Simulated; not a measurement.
# BC2NAgHg2Ti, PBE: a self-consistent calculation at fixed positions

Program: an electronic-structure code (development build), plane waves with its own PAW datasets. The cell is a stack of two films. It was generated, and needn't be a real material.

## Input

Lengths are in Å, energies in eV and positions fractional. Keys for the starting density, mixing and convergence are left out.

```yaml
crystal:
  lattice:
    - [3.288486, -0.032456, -0.01408]
    - [0.033028, -3.400291, -0.081541]
    - [-0.039057, 0.222278, 9.371471]
  atoms:
    - { symbol: B, position: [0.989783, 0.771134, 0.027014] }
    - { symbol: C, position: [0.007905, 0.270681, 0.197423] }
    - { symbol: C, position: [0.505389, 0.265894, 0.143608] }
    - { symbol: "N", position: [0.488416, 0.766144, 0.085197] }
    - { symbol: Ag, position: [0.749206, 0.355041, 0.415868] }
    - { symbol: Hg, position: [0.234993, 0.869742, 0.417135] }
    - { symbol: Hg, position: [0.246119, 0.356331, 0.765179] }
    - { symbol: Ti, position: [0.746769, 0.845239, 0.76924] }
kpoints:
  mp_grid: { grid: [6, 5, 2], shift: [0.5, 0.0, 0.0] }
magnetization:
  spin_polarized: false
scf:
  occupations: { method: fermi_dirac }
  lower_state_search: "off"
hamiltonian:
  pseudopotentials: { kind: paw }
  xc: pbe
basis:
  ecutwfc: 420
```

## Result

- Free energy: -38742.0096 eV per cell, -4842.7512 eV per atom (its zero depends on the PAW datasets)
- Energy extrapolated to zero smearing: -38741.9222 eV per cell
- Valence electrons: 87
- k-points at the start of the run: 30
- Spin: not polarised

Electrons near each atom are the smooth valence density's integral over a sphere (radii in Å: B 1.15, C 1.06, N 1.02, Ag 1.40, Hg 1.40, Ti 1.40). The spheres may overlap, only waves up to 11 Å⁻¹ are summed, and the values aren't ionic charges.

| Atom | Electrons |
|---|---|
| B 1 | 2.62 |
| C 2 | 3.65 |
| C 3 | 3.66 |
| N 4 | 4.82 |
| Ag 5 | 18.91 |
| Hg 6 | 19.23 |
| Hg 7 | 19.23 |
| Ti 8 | 11.56 |

Long-wave Fourier components of the smooth valence density, as its integral over the cell times exp(-iG·r), in electrons:

| h k l | d, Å | Re | Im |
|---|---|---|---|
| 0 0 1 | 9.363 | -18.5 | 2.08 |
| 0 0 2 | 4.682 | -8.43 | 23.9 |
| 0 1 0 | 3.397 | -3.04 | -4.86 |
| 1 0 0 | 3.288 | -0.59 | -5.72 |
| 0 1 -1 | 3.243 | -2.25 | 6.58 |
| 0 1 1 | 3.146 | 0.60 | -1.34 |
| 0 0 3 | 3.121 | -9.33 | -48.9 |
| 1 0 -1 | 3.110 | -8.53 | -1.13 |
| 1 0 1 | 3.095 | 2.14 | 0.21 |
| 0 1 -2 | 2.814 | 3.43 | 7.66 |
| 1 0 -2 | 2.700 | -1.22 | 0.67 |
| 0 1 2 | 2.689 | 5.17 | 7.49 |
| 1 0 2 | 2.681 | -1.33 | 8.49 |
| 1 1 0 | 2.386 | 3.15 | -5.12 |

This state isn't known to be the ground state.
